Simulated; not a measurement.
# Fe4O8H4, r2SCAN: a self-consistent calculation at fixed positions

Program: an electronic-structure code (development build), plane waves with its own PAW datasets. The cell is strained, with displaced atoms. It was generated, and needn't be a real material.

## Input

Lengths are in Å, energies in eV and positions fractional. Keys for the starting density, mixing and convergence are left out.

```yaml
crystal:
  lattice:
    - [9.95599, -0.003984, 0.003975]
    - [-0.001211, 3.02292, -1.0e-05]
    - [0.001839, -1.6e-05, 4.607574]
  atoms:
    - { symbol: Fe, position: [0.852013, 0.272171, 0.068406] }
    - { symbol: Fe, position: [0.649111, 0.769147, 0.570566] }
    - { symbol: Fe, position: [0.349015, 0.239002, 0.448383] }
    - { symbol: Fe, position: [0.146578, 0.740502, 0.950657] }
    - { symbol: O, position: [0.195393, 0.282333, 0.71423] }
    - { symbol: O, position: [0.294658, 0.77924, 0.172346] }
    - { symbol: O, position: [0.701511, 0.243235, 0.796544] }
    - { symbol: O, position: [0.803611, 0.752312, 0.291315] }
    - { symbol: O, position: [0.049123, 0.285433, 0.175956] }
    - { symbol: O, position: [0.449145, 0.787265, 0.707663] }
    - { symbol: O, position: [0.552856, 0.21706, 0.285977] }
    - { symbol: O, position: [0.936806, 0.76981, 0.786967] }
    - { symbol: H, position: [0.092862, 0.284414, 0.40954] }
    - { symbol: H, position: [0.416416, 0.737954, 0.904072] }
    - { symbol: H, position: [0.567687, 0.210687, 0.08377] }
    - { symbol: H, position: [0.916165, 0.748776, 0.574855] }
kpoints:
  mp_grid: { grid: [2, 6, 4], shift: [0.5, 0.0, 0.0] }
magnetization:
  spin_polarized: false
scf:
  occupations: { method: fermi_dirac }
  lower_state_search: "off"
hamiltonian:
  pseudopotentials: { kind: paw }
  xc: r2scan
basis:
  ecutwfc: 500
```

## Result

- Free energy: -22550.5329 eV per cell, -1409.4083 eV per atom (its zero depends on the PAW datasets)
- Energy extrapolated to zero smearing: -22550.3410 eV per cell
- Valence electrons: 116
- k-points at the start of the run: 24
- Spin: not polarised

Electrons near each atom are the smooth valence density's integral over a sphere (radii in Å: Fe 1.40, O 0.95, H 0.66). The spheres may overlap, only waves up to 11 Å⁻¹ are summed, and the values aren't ionic charges.

| Atom | Electrons |
|---|---|
| Fe 1 | 16.20 |
| Fe 2 | 15.98 |
| Fe 3 | 15.71 |
| Fe 4 | 16.47 |
| O 5 | 5.69 |
| O 6 | 5.68 |
| O 7 | 5.67 |
| O 8 | 5.69 |
| O 9 | 5.74 |
| O 10 | 5.84 |
| O 11 | 5.85 |
| O 12 | 5.80 |
| H 13 | 0.68 |
| H 14 | 1.04 |
| H 15 | 1.12 |
| H 16 | 0.97 |

Long-wave Fourier components of the smooth valence density, as the integral over the cell of the density times exp(-iG·r), in electrons:

| h k l | d, Å | Re | Im |
|---|---|---|---|
| 1 0 0 | 9.956 | 0.76 | 0.39 |
| 2 0 0 | 4.978 | -15.2 | 0.27 |
| 0 0 1 | 4.608 | 2.60 | 0.80 |
| 1 0 1 | 4.183 | 30.4 | -2.74 |
| 1 0 -1 | 4.180 | 30.8 | 0.49 |
| 2 0 1 | 3.383 | 15.3 | -1.45 |
| 2 0 -1 | 3.380 | -14.8 | -0.98 |
| 3 0 0 | 3.319 | -1.34 | 1.05 |
| 0 1 0 | 3.023 | 1.59 | 0.16 |
| 1 -1 0 | 2.893 | -5.09 | 0.45 |
| 1 1 0 | 2.892 | -5.93 | 0.84 |
| 3 0 1 | 2.694 | -29.6 | 1.42 |
| 3 0 -1 | 2.692 | -31.4 | -2.32 |
| 2 -1 0 | 2.585 | -17.8 | 0.56 |

This state isn't known to be the ground state. Spin polarisation was switched off, and a magnetic state may lie much lower.
